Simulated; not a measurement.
# Ir2Cr5Ge, r2SCAN: a self-consistent calculation at fixed positions

Program: an electronic-structure code (development build), plane waves with its own PAW datasets. The cell is a crystal's, with a point defect. It was generated, and needn't be a real material.

## Input

Lengths are in Å, energies in eV and positions fractional. Keys for the starting density, mixing and convergence are left out.

```yaml
crystal:
  lattice:
    - [4.713108, -0.014475, -0.064431]
    - [-0.014475, 4.863727, -0.009333]
    - [-0.064431, -0.009333, 4.714168]
  atoms:
    - { symbol: Ir, position: [0.012366, 0.990307, 0.02224] }
    - { symbol: Ir, position: [0.499423, 0.509555, 0.497096] }
    - { symbol: Cr, position: [0.253425, 0.984155, 0.500258] }
    - { symbol: Cr, position: [0.502743, 0.752618, 0.010522] }
    - { symbol: Cr, position: [0.749782, 0.983493, 0.478102] }
    - { symbol: Cr, position: [0.49032, 0.264233, 0.985282] }
    - { symbol: Cr, position: [0.964792, 0.524904, 0.749746] }
    - { symbol: Ge, position: [0.997137, 0.501955, 0.257689] }
kpoints:
  mp_grid: { grid: [4, 4, 4], shift: [0.0, 0.0, 0.0] }
magnetization:
  spin_polarized: false
scf:
  occupations: { method: gaussian, width: 0.079 }
  lower_state_search: "off"
hamiltonian:
  pseudopotentials: { kind: paw }
  xc: r2scan
basis:
  ecutwfc: 500
```

## Result

- Free energy: -45111.8836 eV per cell, -5638.9854 eV per atom (its zero depends on the PAW datasets)
- Energy extrapolated to zero smearing: -45111.8709 eV per cell
- Valence electrons: 118
- k-points at the start of the run: 36
- Spin: not polarised

Electrons near each atom are the smooth valence density's integral over a sphere (radii in Å: Ir 1.40, Cr 1.40, Ge 1.40). The spheres may overlap, only waves up to 11 Å⁻¹ are summed, and the values aren't ionic charges.

| Atom | Electrons |
|---|---|
| Ir 1 | 16.24 |
| Ir 2 | 16.30 |
| Cr 3 | 13.69 |
| Cr 4 | 13.68 |
| Cr 5 | 13.70 |
| Cr 6 | 13.55 |
| Cr 7 | 13.72 |
| Ge 8 | 13.45 |

Long-wave Fourier components of the smooth valence density, as its integral over the cell times exp(-iG·r), in electrons:

| h k l | d, Å | Re | Im |
|---|---|---|---|
| 0 1 0 | 4.864 | -0.88 | 6.12 |
| 0 0 1 | 4.713 | -0.68 | -3.38 |
| 1 0 0 | 4.712 | -0.54 | 1.19 |
| 1 -1 0 | 3.394 | 3.65 | -4.76 |
| 0 1 -1 | 3.391 | 1.39 | 0.54 |
| 1 0 -1 | 3.379 | 2.28 | 0.83 |
| 0 1 1 | 3.378 | 2.14 | -4.55 |
| 1 1 0 | 3.374 | 1.35 | -1.56 |
| 1 0 1 | 3.287 | 0.74 | -3.13 |
| 1 -1 -1 | 2.777 | -3.67 | -1.20 |
| 1 1 -1 | 2.773 | 0.29 | 1.33 |
| 1 -1 1 | 2.733 | 7.22 | -2.03 |
| 1 1 1 | 2.715 | 0.89 | -0.40 |
| 0 2 0 | 2.432 | 31.5 | 2.27 |

This state isn't known to be the ground state.
